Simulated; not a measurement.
# As4Na12, PBE: a self-consistent calculation at fixed positions

Program: an electronic-structure code (development build), plane waves with its own PAW datasets. The cell is a slab in vacuum. It was generated, and needn't be a real material.

## Input

Lengths are in Å, energies in eV and positions fractional. Keys for the starting density, mixing and convergence are left out.

```yaml
crystal:
  lattice:
    - [4.883266, 0.0, 0.0]
    - [0.358322, -9.08498, 0.0]
    - [0.0, 0.0, 24.42027454]
  atoms:
    - { symbol: As, position: [0.789937, 0.235904, 0.4718085] }
    - { symbol: As, position: [0.303935, 0.224583, 0.65192857] }
    - { symbol: As, position: [0.738725, 0.754988, 0.34807144] }
    - { symbol: As, position: [0.276898, 0.74318, 0.52267191] }
    - { symbol: Na, position: [0.268042, 0.234605, 0.41158308] }
    - { symbol: Na, position: [0.81642, 0.226528, 0.5801803] }
    - { symbol: Na, position: [0.259056, 0.732267, 0.40599315] }
    - { symbol: Na, position: [0.805702, 0.711412, 0.58407201] }
    - { symbol: Na, position: [0.785373, 0.578408, 0.46121887] }
    - { symbol: Na, position: [0.324703, 0.564499, 0.63908527] }
    - { symbol: Na, position: [0.750917, 0.106171, 0.34840644] }
    - { symbol: Na, position: [0.30808, 0.063726, 0.52926396] }
    - { symbol: Na, position: [0.77345, 0.879533, 0.46673339] }
    - { symbol: Na, position: [0.314093, 0.887253, 0.63837176] }
    - { symbol: Na, position: [0.745535, 0.412866, 0.35280573] }
    - { symbol: Na, position: [0.277962, 0.403606, 0.52387705] }
kpoints:
  mp_grid: { grid: [4, 2, 1], shift: [0.5, 0.0, 0.0] }
magnetization:
  spin_polarized: false
scf:
  occupations: { method: fermi_dirac }
  lower_state_search: "off"
hamiltonian:
  pseudopotentials: { kind: paw }
  xc: pbe
efield:
  axis: 3
  dipole_correction: true
  amplitude: 0.031
basis:
  ecutwfc: 420
```

## Result

- Free energy: -37262.3108 eV per cell, -2328.8944 eV per atom (its zero depends on the PAW datasets)
- Energy extrapolated to zero smearing: -37262.1877 eV per cell
- Valence electrons: 168
- k-points at the start of the run: 4
- Spin: not polarised

Electrons near each atom are the smooth valence density's integral over a sphere (radii in Å: As 1.40, Na 1.40). The spheres may overlap, only waves up to 11 Å⁻¹ are summed, and the values aren't ionic charges.

| Atom | Electrons |
|---|---|
| As 1 | 13.99 |
| As 2 | 13.73 |
| As 3 | 13.80 |
| As 4 | 14.00 |
| Na 5 | 8.34 |
| Na 6 | 8.37 |
| Na 7 | 8.38 |
| Na 8 | 8.34 |
| Na 9 | 8.31 |
| Na 10 | 8.25 |
| Na 11 | 8.24 |
| Na 12 | 8.30 |
| Na 13 | 8.32 |
| Na 14 | 8.25 |
| Na 15 | 8.25 |
| Na 16 | 8.29 |

Long-wave Fourier components of the smooth valence density, as the integral over the cell of the density times exp(-iG·r), in electrons:

| h k l | d, Å | Re | Im |
|---|---|---|---|
| 0 0 1 | 24.420 | -134 | -3.18 |
| 0 0 2 | 12.210 | 58.2 | 3.27 |
| 0 1 0 | 9.085 | 0.10 | 0.96 |
| 0 1 1 | 8.515 | 8.54 | -0.28 |
| 0 1 -1 | 8.515 | -7.93 | -2.48 |
| 0 0 3 | 8.140 | 6.70 | -0.55 |
| 0 1 2 | 7.289 | -7.98 | 0.23 |
| 0 1 -2 | 7.289 | 6.25 | 3.46 |
| 0 0 4 | 6.105 | -23.4 | -1.76 |
| 0 1 3 | 6.062 | -2.50 | 0.36 |
| 0 1 -3 | 6.062 | 3.45 | -2.44 |
| 0 1 4 | 5.067 | 13.7 | -1.92 |
| 0 1 -4 | 5.067 | -11.6 | -0.30 |
| 0 0 5 | 4.884 | -2.45 | 0.94 |

This state isn't known to be the ground state.
